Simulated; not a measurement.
# BCu3Yb, a composed functional: a self-consistent calculation at fixed positions

Program: an electronic-structure code (development build), plane waves with its own PAW datasets. The cell is a known structure type with other elements put in, at an estimated volume. It was generated, and needn't be a real material.

## Input

Lengths are in Å, energies in eV and positions fractional. Keys for the starting density, mixing and convergence are left out.

```yaml
crystal:
  lattice:
    - [3.96344662, 0.0, 0.0]
    - [0.0, 3.96344662, 0.0]
    - [0.0, 0.0, 3.96344662]
  atoms:
    - { symbol: B, position: [0.5, 0.5, 0.5] }
    - { symbol: Cu, position: [0.0, 0.5, 0.5] }
    - { symbol: Cu, position: [0.5, 0.0, 0.5] }
    - { symbol: Cu, position: [0.5, 0.5, 0.0] }
    - { symbol: Yb, position: [0.0, 0.0, 0.0] }
kpoints:
  mp_grid: { grid: [3, 3, 3], shift: [0, 0, 0] }
magnetization:
  spin_polarized: false
scf:
  occupations: { method: fermi_dirac }
hamiltonian:
  pseudopotentials: { kind: paw }
  xc:
    exchange: pbe
    correlation: pbe
    exx: { coeff: 0.477, omega: 0.328 }
basis:
  ecutwfc: 420
```

## Result

The hybrid ran on the mesh above. Its free energy and density were then corrected to a 5×5×5 mesh, by adding the change that a PBE run showed between the two meshes.

- Free energy: -33818.7967 eV per cell, -6763.7593 eV per atom (its zero depends on the PAW datasets)
- Valence electrons: 84
- k-points at the start of the run: 4
- Spin: not polarised

Electrons near each atom are the smooth valence density's integral over a sphere (radii in Å: B 1.15, Cu 1.40, Yb 1.40). The spheres may overlap, only waves up to 11 Å⁻¹ are summed, and the values aren't ionic charges.

| Atom | Electrons |
|---|---|
| B 1 | 3.28 |
| Cu 2 | 19.06 |
| Cu 3 | 19.06 |
| Cu 4 | 19.06 |
| Yb 5 | 22.29 |

Long-wave Fourier components of the smooth valence density, as its integral over the cell times exp(-iG·r), in electrons:

| h k l | d, Å | Re | Im |
|---|---|---|---|
| 0 0 1 | 3.963 | 0.68 | 0.00 |
| 0 1 0 | 3.963 | 0.68 | 0.00 |
| 1 0 0 | 3.963 | 0.68 | 0.00 |
| 0 1 1 | 2.803 | 3.03 | 0.00 |
| 0 1 -1 | 2.803 | 3.03 | 0.00 |
| 1 0 1 | 2.803 | 3.03 | 0.00 |
| 1 0 -1 | 2.803 | 3.03 | 0.00 |
| 1 1 0 | 2.803 | 3.03 | 0.00 |
| 1 -1 0 | 2.803 | 3.03 | 0.00 |
| 1 1 1 | 2.288 | 50.8 | 0.00 |
| 1 1 -1 | 2.288 | 50.8 | 0.00 |
| 1 -1 1 | 2.288 | 50.8 | 0.00 |
| 1 -1 -1 | 2.288 | 50.8 | 0.00 |
| 0 0 2 | 1.982 | 46.3 | 0.00 |

This state isn't known to be the ground state.
